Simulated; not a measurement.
# Cu2W2O8, PBE +U: a self-consistent calculation at fixed positions

Program: an electronic-structure code (development build), plane waves with its own PAW datasets. The cell matches entry 4000806 of the Crystallography Open Database, at 1.010 times its volume per atom.

## Input

Lengths are in Å, energies in eV and positions fractional. Keys for the starting density, mixing and convergence are left out.

```yaml
crystal:
  lattice:
    - [4.63496644, 0.0, 0.0]
    - [0.53457616, 5.74077714, 0.0]
    - [-0.12585639, -0.10272169, 4.87002545]
  atoms:
    - { symbol: Cu, position: [0.4977, 0.6621, 0.2458], spin: 1.0 }
    - { symbol: Cu, position: [0.5023, 0.3379, 0.7542], spin: 1.0 }
    - { symbol: W, position: [0.01607, 0.1769, 0.25208], spin: 1.0 }
    - { symbol: W, position: [0.98393, 0.8231, 0.74792], spin: -1.0 }
    - { symbol: O, position: [0.2526, 0.358, 0.4232] }
    - { symbol: O, position: [0.7474, 0.642, 0.5768] }
    - { symbol: O, position: [0.2178, 0.888, 0.4306] }
    - { symbol: O, position: [0.7822, 0.112, 0.5694] }
    - { symbol: O, position: [0.7388, 0.387, 0.0941] }
    - { symbol: O, position: [0.2612, 0.613, 0.9059] }
    - { symbol: O, position: [0.7763, 0.904, 0.0613] }
    - { symbol: O, position: [0.2237, 0.096, 0.9387] }
kpoints:
  mp_grid: { grid: [4, 3, 4], shift: [0.5, 0.0, 0.5] }
magnetization:
  spin_polarized: true
scf:
  occupations: { method: fermi_dirac, width: 0.0505 }
hamiltonian:
  pseudopotentials: { kind: paw }
  xc: pbe
  hubbard:
    projectors: all-electron-ortho-atomic
    sites: [{ species: Cu, l: d, u_eff: 2.06 }]
basis:
  ecutwfc: 420
```

## Result

- Free energy: -38557.7237 eV per cell, -3213.1436 eV per atom (its zero depends on the PAW datasets)
- Energy extrapolated to zero smearing: -38557.7237 eV per cell
- Valence electrons: 114
- k-points at the start of the run: 24
- Spin: collinear
- Total spin moment of the cell: about 0.0 μB

Electrons near each atom are the smooth valence density's integral over a sphere (radii in Å: Cu 1.40, W 1.40, O 0.95). The spheres may overlap, only waves up to 11 Å⁻¹ are summed, and the values aren't ionic charges. The spin moments are the program's own, from other spheres that don't overlap.

| Atom | Electrons | Spin moment, μB |
|---|---|---|
| Cu 1 | 18.86 | -0.63 |
| Cu 2 | 18.86 | 0.63 |
| W 3 | 13.63 | 0.00 |
| W 4 | 13.63 | 0.00 |
| O 5 | 5.79 | 0.05 |
| O 6 | 5.79 | -0.05 |
| O 7 | 5.80 | -0.05 |
| O 8 | 5.80 | 0.05 |
| O 9 | 5.77 | 0.01 |
| O 10 | 5.77 | -0.01 |
| O 11 | 5.77 | 0.00 |
| O 12 | 5.77 | 0.00 |

Long-wave Fourier components of the smooth valence density, as its integral over the cell times exp(-iG·r), in electrons:

| h k l | d, Å | Re | Im |
|---|---|---|---|
| 0 1 0 | 5.739 | -5.97 | 0.00 |
| 0 0 1 | 4.870 | 0.26 | 0.00 |
| 1 0 0 | 4.614 | -10.2 | 0.00 |
| 1 1 0 | 3.770 | 25.9 | 0.00 |
| 0 1 -1 | 3.753 | -9.19 | 0.00 |
| 0 1 1 | 3.675 | 8.19 | 0.00 |
| 1 -1 0 | 3.444 | 28.1 | 0.00 |
| 1 0 -1 | 3.390 | -0.07 | 0.00 |
| 1 0 1 | 3.310 | -3.26 | 0.00 |
| 1 1 -1 | 3.030 | 39.7 | 0.00 |
| 1 1 1 | 2.934 | -35.5 | 0.00 |
| 0 2 0 | 2.870 | -17.0 | 0.00 |
| 1 -1 -1 | 2.819 | -33.7 | 0.00 |
| 1 -1 1 | 2.805 | 32.3 | 0.00 |

This state isn't known to be the ground state.
